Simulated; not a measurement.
# Pt4Sb4, r2SCAN: a self-consistent calculation at fixed positions

Program: an electronic-structure code (development build), plane waves with its own PAW datasets. The cell is disordered. It was generated, and needn't be a real material.

## Input

Lengths are in Å, energies in eV and positions fractional. Keys for the starting density, mixing and convergence are left out.

```yaml
crystal:
  lattice:
    - [6.310141, -0.106222, 0.310691]
    - [-0.467755, 4.80614, 2.33101]
    - [1.72319, -3.929065, 4.140617]
  atoms:
    - { symbol: Pt, position: [0.497632, 0.886896, 0.952455] }
    - { symbol: Pt, position: [0.72105, 0.088207, 0.461045] }
    - { symbol: Pt, position: [0.50629, 0.611842, 0.45312] }
    - { symbol: Pt, position: [0.411103, 0.362591, 0.899026] }
    - { symbol: Sb, position: [0.13362, 0.740828, 0.330618] }
    - { symbol: Sb, position: [0.116293, 0.31603, 0.545259] }
    - { symbol: Sb, position: [0.982423, 0.172284, 0.014709] }
    - { symbol: Sb, position: [0.85389, 0.659233, 0.016634] }
kpoints:
  mp_grid: { grid: [3, 4, 4], shift: [0.0, 0.0, 0.5] }
magnetization:
  spin_polarized: false
scf:
  occupations: { method: fermi_dirac }
  lower_state_search: "off"
hamiltonian:
  pseudopotentials: { kind: paw }
  xc: r2scan
basis:
  ecutwfc: 500
```

## Result

- Free energy: -76140.8074 eV per cell, -9517.6009 eV per atom (its zero depends on the PAW datasets)
- Energy extrapolated to zero smearing: -76140.7328 eV per cell
- Valence electrons: 132
- k-points at the start of the run: 24
- Spin: not polarised

Electrons near each atom are the smooth valence density's integral over a sphere (radii in Å: Pt 1.40, Sb 1.40). The spheres may overlap, only waves up to 11 Å⁻¹ are summed, and the values aren't ionic charges.

| Atom | Electrons |
|---|---|
| Pt 1 | 16.81 |
| Pt 2 | 16.90 |
| Pt 3 | 16.82 |
| Pt 4 | 16.90 |
| Sb 5 | 13.08 |
| Sb 6 | 13.09 |
| Sb 7 | 13.13 |
| Sb 8 | 13.20 |

Long-wave Fourier components of the smooth valence density, as its integral over the cell times exp(-iG·r), in electrons:

| h k l | d, Å | Re | Im |
|---|---|---|---|
| 1 0 0 | 5.954 | -9.28 | 1.06 |
| 0 0 1 | 5.352 | 4.15 | -4.30 |
| 0 1 0 | 5.089 | -3.48 | 0.70 |
| 1 0 1 | 4.841 | 3.09 | -11.6 |
| 0 1 -1 | 4.424 | -12.0 | 5.23 |
| 1 -1 1 | 4.062 | 3.36 | -8.08 |
| 1 1 0 | 3.921 | -0.15 | 2.93 |
| 1 -1 0 | 3.818 | 6.43 | 25.5 |
| 1 0 -1 | 3.459 | -4.11 | 11.9 |
| 0 1 1 | 3.228 | 18.7 | -0.01 |
| 1 1 -1 | 3.195 | -20.2 | 5.20 |
| 1 1 1 | 3.132 | -15.7 | -19.8 |
| 2 0 1 | 3.059 | 8.44 | 42.3 |
| 2 0 0 | 2.977 | 22.4 | -1.51 |

This state isn't known to be the ground state.
